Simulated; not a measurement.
# TlHg, PBE: a self-consistent calculation at fixed positions

Program: an electronic-structure code (development build), plane waves with its own PAW datasets. The cell is a known structure type with other elements put in, then strained and with its atoms displaced. It was generated, and needn't be a real material.

## Input

Lengths are in Å, energies in eV and positions fractional. Keys for the starting density, mixing and convergence are left out.

```yaml
crystal:
  lattice:
    - [3.732972, 0.062136, -0.01981]
    - [0.062136, 3.789987, -0.12965]
    - [-0.01981, -0.12965, 3.592755]
  atoms:
    - { symbol: Tl, position: [0.499615, 0.496597, 0.486293] }
    - { symbol: Hg, position: [0.002108, 0.995529, 0.010343] }
kpoints:
  mp_grid: { grid: [5, 5, 5], shift: [0.5, 0.0, 0.0] }
magnetization:
  spin_polarized: false
scf:
  occupations: { method: fermi_dirac }
  lower_state_search: "off"
hamiltonian:
  pseudopotentials: { kind: paw }
  xc: pbe
basis:
  ecutwfc: 420
```

## Result

- Free energy: -25257.5305 eV per cell, -12628.7652 eV per atom (its zero depends on the PAW datasets)
- Energy extrapolated to zero smearing: -25257.5158 eV per cell
- Valence electrons: 33
- k-points at the start of the run: 63
- Spin: not polarised

Electrons near each atom are the smooth valence density's integral over a sphere (radii in Å: Tl 1.40, Hg 1.40). The spheres may overlap, only waves up to 11 Å⁻¹ are summed, and the values aren't ionic charges.

| Atom | Electrons |
|---|---|
| Tl 1 | 11.26 |
| Hg 2 | 18.57 |

Long-wave Fourier components of the smooth valence density, as its integral over the cell times exp(-iG·r), in electrons:

| h k l | d, Å | Re | Im |
|---|---|---|---|
| 0 1 0 | 3.781 | 6.17 | 0.23 |
| 1 0 0 | 3.731 | 6.17 | -0.21 |
| 0 0 1 | 3.586 | 6.07 | -1.62 |
| 1 1 0 | 2.700 | 17.5 | 0.31 |
| 0 1 -1 | 2.698 | 17.4 | 0.66 |
| 1 -1 0 | 2.614 | 16.8 | -0.56 |
| 1 0 -1 | 2.597 | 16.7 | 0.08 |
| 1 0 1 | 2.574 | 16.5 | -0.34 |
| 0 1 1 | 2.516 | 16.1 | 0.20 |
| 1 1 -1 | 2.218 | 4.41 | 1.01 |
| 1 -1 1 | 2.156 | 4.26 | -1.22 |
| 1 1 1 | 2.101 | 4.20 | -0.88 |
| 1 -1 -1 | 2.071 | 4.14 | 0.62 |
| 0 2 0 | 1.891 | 10.5 | 0.54 |

This state isn't known to be the ground state.
